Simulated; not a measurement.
# I2Na2O4H8, r2SCAN: a self-consistent calculation at fixed positions

Program: an electronic-structure code (development build), plane waves with its own PAW datasets. The cell is strained, with displaced atoms. It was generated, and needn't be a real material.

## Input

Lengths are in Å, energies in eV and positions fractional. Keys for the starting density, mixing and convergence are left out.

```yaml
crystal:
  lattice:
    - [5.964503, -0.031309, -0.059887]
    - [-3.003106, 6.575132, 0.038793]
    - [-1.087077, -3.130173, 6.328444]
  atoms:
    - { symbol: I, position: [0.107978, 0.861033, 0.229536] }
    - { symbol: I, position: [0.861319, 0.12663, 0.78082] }
    - { symbol: Na, position: [0.828423, 0.641864, 0.4751] }
    - { symbol: Na, position: [0.181101, 0.356321, 0.510557] }
    - { symbol: O, position: [0.369421, 0.508616, 0.289651] }
    - { symbol: O, position: [0.609475, 0.474128, 0.713824] }
    - { symbol: O, position: [0.205279, 0.721553, 0.710808] }
    - { symbol: O, position: [0.78063, 0.271571, 0.291502] }
    - { symbol: H, position: [0.373261, 0.836666, 0.725027] }
    - { symbol: H, position: [0.617676, 0.160636, 0.263517] }
    - { symbol: H, position: [0.209419, 0.735344, 0.852084] }
    - { symbol: H, position: [0.793333, 0.250006, 0.151865] }
    - { symbol: H, position: [0.25573, 0.378337, 0.165984] }
    - { symbol: H, position: [0.736032, 0.61701, 0.843649] }
    - { symbol: H, position: [0.349647, 0.630623, 0.278195] }
    - { symbol: H, position: [0.662186, 0.375977, 0.724997] }
kpoints:
  mp_grid: { grid: [4, 3, 3], shift: [0.0, 0.0, 0.5] }
magnetization:
  spin_polarized: false
scf:
  occupations: { method: fermi_dirac, width: 0.0791 }
  lower_state_search: "off"
hamiltonian:
  pseudopotentials: { kind: paw }
  xc: r2scan
basis:
  ecutwfc: 500
```

## Result

- Free energy: -20442.8118 eV per cell, -1277.6757 eV per atom (its zero depends on the PAW datasets)
- Energy extrapolated to zero smearing: -20442.8118 eV per cell
- Valence electrons: 84
- k-points at the start of the run: 19
- Spin: not polarised

Electrons near each atom are the smooth valence density's integral over a sphere (radii in Å: I 1.40, Na 1.40, O 0.95, H 0.66). The spheres may overlap, only waves up to 11 Å⁻¹ are summed, and the values aren't ionic charges.

| Atom | Electrons |
|---|---|
| I 1 | 15.15 |
| I 2 | 15.14 |
| Na 3 | 8.30 |
| Na 4 | 8.31 |
| O 5 | 6.07 |
| O 6 | 6.05 |
| O 7 | 6.03 |
| O 8 | 6.09 |
| H 9 | 1.07 |
| H 10 | 1.25 |
| H 11 | 1.02 |
| H 12 | 1.02 |
| H 13 | 1.18 |
| H 14 | 0.98 |
| H 15 | 1.05 |
| H 16 | 1.22 |

Long-wave Fourier components of the smooth valence density, as its integral over the cell times exp(-iG·r), in electrons:

| h k l | d, Å | Re | Im |
|---|---|---|---|
| 0 0 1 | 6.321 | -15.6 | -0.85 |
| 0 1 0 | 5.879 | -4.84 | 0.04 |
| 0 1 -1 | 5.765 | 4.83 | -1.17 |
| 1 -1 0 | 5.443 | -0.40 | -0.43 |
| 1 0 0 | 5.075 | 19.9 | 1.32 |
| 1 0 -1 | 4.869 | 12.5 | 3.69 |
| 1 -1 1 | 4.204 | -21.6 | -0.68 |
| 1 -1 -1 | 4.050 | 10.5 | 2.44 |
| 0 1 1 | 3.585 | 21.7 | 0.56 |
| 1 1 -1 | 3.508 | 8.42 | -1.49 |
| 0 1 -2 | 3.507 | -18.0 | -0.79 |
| 1 -2 1 | 3.420 | -22.6 | 0.80 |
| 1 0 1 | 3.420 | -13.8 | -0.79 |
| 1 -2 0 | 3.399 | -36.2 | 0.48 |

This state isn't known to be the ground state.
